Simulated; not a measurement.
# B2O6Ba2Na2, PBE: a self-consistent calculation at fixed positions

Program: an electronic-structure code (development build), plane waves with its own PAW datasets. The cell is strained, with displaced atoms. It was generated, and needn't be a real material.

## Input

Lengths are in Å, energies in eV and positions fractional. Keys for the starting density, mixing and convergence are left out.

```yaml
crystal:
  lattice:
    - [4.961504, 2.865736, -0.107428]
    - [4.816503, -2.616437, -0.133215]
    - [1.135625, -0.003236, -6.260503]
  atoms:
    - { symbol: B, position: [0.830372, 0.825643, 0.764757] }
    - { symbol: B, position: [0.165493, 0.171769, 0.238641] }
    - { symbol: O, position: [0.706496, 0.699786, 0.682969] }
    - { symbol: O, position: [0.296897, 0.293233, 0.313861] }
    - { symbol: Ba, position: [0.176, 0.162889, 0.762001] }
    - { symbol: Ba, position: [0.837042, 0.833298, 0.247703] }
    - { symbol: O, position: [0.675769, 0.102431, 0.80117] }
    - { symbol: O, position: [0.890031, 0.316274, 0.207458] }
    - { symbol: O, position: [0.312319, 0.886473, 0.208187] }
    - { symbol: O, position: [0.130775, 0.677925, 0.78884] }
    - { symbol: Na, position: [0.49908, 0.506707, 0.000498] }
    - { symbol: Na, position: [0.498021, 0.489422, 0.506094] }
kpoints:
  mp_grid: { grid: [4, 4, 3], shift: [0.5, 0.0, 0.5] }
magnetization:
  spin_polarized: false
scf:
  occupations: { method: fermi_dirac }
  lower_state_search: "off"
hamiltonian:
  pseudopotentials: { kind: paw }
  xc: pbe
basis:
  ecutwfc: 420
```

## Result

- Free energy: -18603.2862 eV per cell, -1550.2738 eV per atom (its zero depends on the PAW datasets)
- Energy extrapolated to zero smearing: -18603.2862 eV per cell
- Valence electrons: 80
- k-points at the start of the run: 24
- Spin: not polarised

Electrons near each atom are the smooth valence density's integral over a sphere (radii in Å: B 1.15, O 0.95, Ba 1.40, Na 1.40). The spheres may overlap, only waves up to 11 Å⁻¹ are summed, and the values aren't ionic charges.

| Atom | Electrons |
|---|---|
| B 1 | 4.99 |
| B 2 | 5.30 |
| O 3 | 5.80 |
| O 4 | 5.81 |
| Ba 5 | 7.40 |
| Ba 6 | 7.39 |
| O 7 | 5.87 |
| O 8 | 5.84 |
| O 9 | 5.85 |
| O 10 | 5.75 |
| Na 11 | 8.41 |
| Na 12 | 8.33 |

Long-wave Fourier components of the smooth valence density, as its integral over the cell times exp(-iG·r), in electrons:

| h k l | d, Å | Re | Im |
|---|---|---|---|
| 0 0 1 | 6.230 | 2.73 | 0.13 |
| 1 0 0 | 4.865 | -7.12 | -1.08 |
| 1 1 0 | 4.784 | 3.95 | 0.39 |
| 0 1 0 | 4.648 | -6.63 | 0.07 |
| 1 1 1 | 4.232 | -2.94 | -1.07 |
| 1 0 1 | 4.021 | -2.96 | -1.44 |
| 0 1 1 | 3.935 | -3.25 | -0.15 |
| 1 0 -1 | 3.672 | 7.57 | 1.13 |
| 0 1 -1 | 3.546 | 9.04 | 0.67 |
| 1 1 -1 | 3.470 | 12.8 | -0.58 |
| 0 0 2 | 3.115 | -18.9 | 0.08 |
| 1 1 2 | 2.893 | 5.98 | -0.48 |
| 2 1 0 | 2.822 | -15.3 | -1.86 |
| 2 1 1 | 2.757 | -0.90 | 0.74 |

This state isn't known to be the ground state.
